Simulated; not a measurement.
# Ca2In4S8Sn, r2SCAN: a self-consistent calculation at fixed positions

Program: an electronic-structure code (development build), plane waves with its own PAW datasets. The cell is a crystal's, with a point defect. It was generated, and needn't be a real material.

## Input

Lengths are in Å, energies in eV and positions fractional. Keys for the starting density, mixing and convergence are left out.

```yaml
crystal:
  lattice:
    - [-0.003004, 5.677417, 5.66728]
    - [5.712061, -0.024161, 5.688437]
    - [5.702127, 5.688641, -0.014227]
  atoms:
    - { symbol: Ca, position: [0.010366, 0.992354, 0.006081] }
    - { symbol: Ca, position: [0.254471, 0.229565, 0.230626] }
    - { symbol: In, position: [0.621601, 0.650531, 0.639446] }
    - { symbol: In, position: [0.128599, 0.644166, 0.631549] }
    - { symbol: In, position: [0.600523, 0.638774, 0.110343] }
    - { symbol: In, position: [0.623313, 0.111936, 0.641059] }
    - { symbol: S, position: [0.372431, 0.424736, 0.395111] }
    - { symbol: S, position: [0.396154, 0.854397, 0.867123] }
    - { symbol: S, position: [0.39466, 0.406308, 0.831479] }
    - { symbol: S, position: [0.875267, 0.437967, 0.826427] }
    - { symbol: S, position: [0.79894, 0.386852, 0.410624] }
    - { symbol: S, position: [0.878408, 0.88718, 0.816636] }
    - { symbol: S, position: [0.405369, 0.828137, 0.402036] }
    - { symbol: S, position: [0.866991, 0.868848, 0.404069] }
    - { symbol: Sn, position: [0.643594, 0.352059, 0.058395] }
kpoints:
  mp_grid: { grid: [3, 3, 3], shift: [0.5, 0.5, 0.0] }
magnetization:
  spin_polarized: false
scf:
  occupations: { method: fermi_dirac, width: 0.0965 }
  lower_state_search: "off"
hamiltonian:
  pseudopotentials: { kind: paw }
  xc: r2scan
basis:
  ecutwfc: 500
```

## Result

- Free energy: -39383.1178 eV per cell, -2625.5412 eV per atom (its zero depends on the PAW datasets)
- Energy extrapolated to zero smearing: -39383.0615 eV per cell
- Valence electrons: 134
- k-points at the start of the run: 14
- Spin: not polarised

Electrons near each atom are the smooth valence density's integral over a sphere (radii in Å: Ca 1.40, In 1.40, S 1.32, Sn 1.40). The spheres may overlap, only waves up to 11 Å⁻¹ are summed, and the values aren't ionic charges.

| Atom | Electrons |
|---|---|
| Ca 1 | 8.52 |
| Ca 2 | 8.40 |
| In 3 | 11.42 |
| In 4 | 11.41 |
| In 5 | 11.61 |
| In 6 | 11.31 |
| S 7 | 5.37 |
| S 8 | 5.46 |
| S 9 | 5.35 |
| S 10 | 5.91 |
| S 11 | 5.27 |
| S 12 | 5.39 |
| S 13 | 5.36 |
| S 14 | 5.34 |
| Sn 15 | 13.01 |

Long-wave Fourier components of the smooth valence density, as its integral over the cell times exp(-iG·r), in electrons:

| h k l | d, Å | Re | Im |
|---|---|---|---|
| 0 1 0 | 6.599 | -14.5 | 6.79 |
| 0 0 1 | 6.583 | 0.95 | 11.0 |
| 1 0 0 | 6.566 | -20.5 | 17.9 |
| 1 1 1 | 6.561 | 0.35 | -16.6 |
| 0 1 1 | 5.709 | -12.8 | -8.37 |
| 1 0 1 | 5.695 | -7.04 | 8.85 |
| 1 1 0 | 5.685 | 15.0 | -0.21 |
| 1 -1 0 | 4.036 | 11.8 | -6.79 |
| 0 1 -1 | 4.036 | 12.5 | -10.3 |
| 1 2 1 | 4.031 | 6.99 | 0.21 |
| 1 1 2 | 4.027 | 22.9 | -7.35 |
| 1 0 -1 | 4.026 | 5.37 | 1.86 |
| 2 1 1 | 4.011 | 11.2 | 13.0 |
| 0 2 1 | 3.446 | 16.7 | 21.9 |

This state isn't known to be the ground state.
